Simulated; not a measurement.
# Lu4Si4Mn4, PBE +U: a self-consistent calculation at fixed positions

Program: an electronic-structure code (development build), plane waves with its own PAW datasets. The cell is a slab in vacuum. It was generated, and needn't be a real material.

## Input

Lengths are in Å, energies in eV and positions fractional. Keys for the starting density, mixing and convergence are left out.

```yaml
crystal:
  lattice:
    - [6.746076, 0.0, 0.0]
    - [-0.001756, 3.952618, 0.0]
    - [0.0, 0.0, 14.934409]
  atoms:
    - { symbol: Lu, position: [0.019973, 0.265097, 0.230264] }
    - { symbol: Lu, position: [0.461005, 0.814616, 0.492431] }
    - { symbol: Lu, position: [0.520553, 0.279323, 0.301017] }
    - { symbol: Lu, position: [0.97033, 0.748925, 0.037768] }
    - { symbol: Si, position: [0.272992, 0.260335, 0.063678] }
    - { symbol: Si, position: [0.210444, 0.78744, 0.330151] }
    - { symbol: Si, position: [0.754828, 0.310694, 0.463043] }
    - { symbol: Si, position: [0.726257, 0.781459, 0.196643] }
    - { symbol: Mn, position: [0.123052, 0.272153, 0.425323], spin: 4.5 }
    - { symbol: Mn, position: [0.355834, 0.78059, 0.162235], spin: 4.5 }
    - { symbol: Mn, position: [0.648315, 0.268793, 0.098303], spin: 4.5 }
    - { symbol: Mn, position: [0.852722, 0.768713, 0.36314], spin: 4.5 }
kpoints:
  mp_grid: { grid: [3, 5, 1], shift: [0.5, 0.5, 0.0] }
magnetization:
  spin_polarized: true
scf:
  occupations: { method: fermi_dirac }
  lower_state_search: full
hamiltonian:
  pseudopotentials: { kind: paw }
  xc: pbe
  hubbard:
    projectors: all-electron-ortho-atomic
    sites: [{ species: Mn, l: d, u_eff: 6.92 }]
basis:
  ecutwfc: 420
```

## Result

- Free energy: -77058.9444 eV per cell, -6421.5787 eV per atom (its zero depends on the PAW datasets)
- Energy extrapolated to zero smearing: -77058.8397 eV per cell
- Valence electrons: 176
- k-points at the start of the run: 8
- Spin: collinear
- Total spin moment of the cell: about 0.0 μB

Electrons near each atom are the smooth valence density's integral over a sphere (radii in Å: Lu 1.40, Si 1.40, Mn 1.40). The spheres may overlap, only waves up to 11 Å⁻¹ are summed, and the values aren't ionic charges. The spin moments are the program's own, from other spheres that don't overlap.

| Atom | Electrons | Spin moment, μB |
|---|---|---|
| Lu 1 | 23.06 | 0.00 |
| Lu 2 | 22.82 | -0.03 |
| Lu 3 | 23.00 | 0.00 |
| Lu 4 | 22.84 | 0.03 |
| Si 5 | 3.38 | 0.04 |
| Si 6 | 3.73 | 0.02 |
| Si 7 | 3.42 | -0.03 |
| Si 8 | 3.70 | -0.02 |
| Mn 9 | 14.13 | -4.35 |
| Mn 10 | 14.21 | -4.27 |
| Mn 11 | 14.10 | 4.38 |
| Mn 12 | 14.29 | 4.21 |

Long-wave Fourier components of the smooth valence density, as the integral over the cell of the density times exp(-iG·r), in electrons:

| h k l | d, Å | Re | Im |
|---|---|---|---|
| 0 0 1 | 14.934 | -9.16 | -103 |
| 0 0 2 | 7.467 | 7.96 | -0.93 |
| 1 0 0 | 6.746 | 1.68 | 0.48 |
| 1 0 1 | 6.148 | 28.4 | 5.33 |
| 1 0 -1 | 6.148 | 25.3 | 13.3 |
| 1 0 2 | 5.006 | -1.87 | 0.24 |
| 1 0 -2 | 5.006 | 0.80 | -0.81 |
| 0 0 3 | 4.978 | -3.52 | -20.5 |
| 1 0 3 | 4.006 | 31.2 | 12.9 |
| 1 0 -3 | 4.006 | 18.8 | 28.0 |
| 0 1 0 | 3.953 | 2.69 | -1.69 |
| 0 1 1 | 3.821 | -28.6 | 6.50 |
| 0 1 -1 | 3.821 | 17.1 | 0.78 |
| 0 0 4 | 3.734 | 22.7 | -11.8 |

This state isn't known to be the ground state.
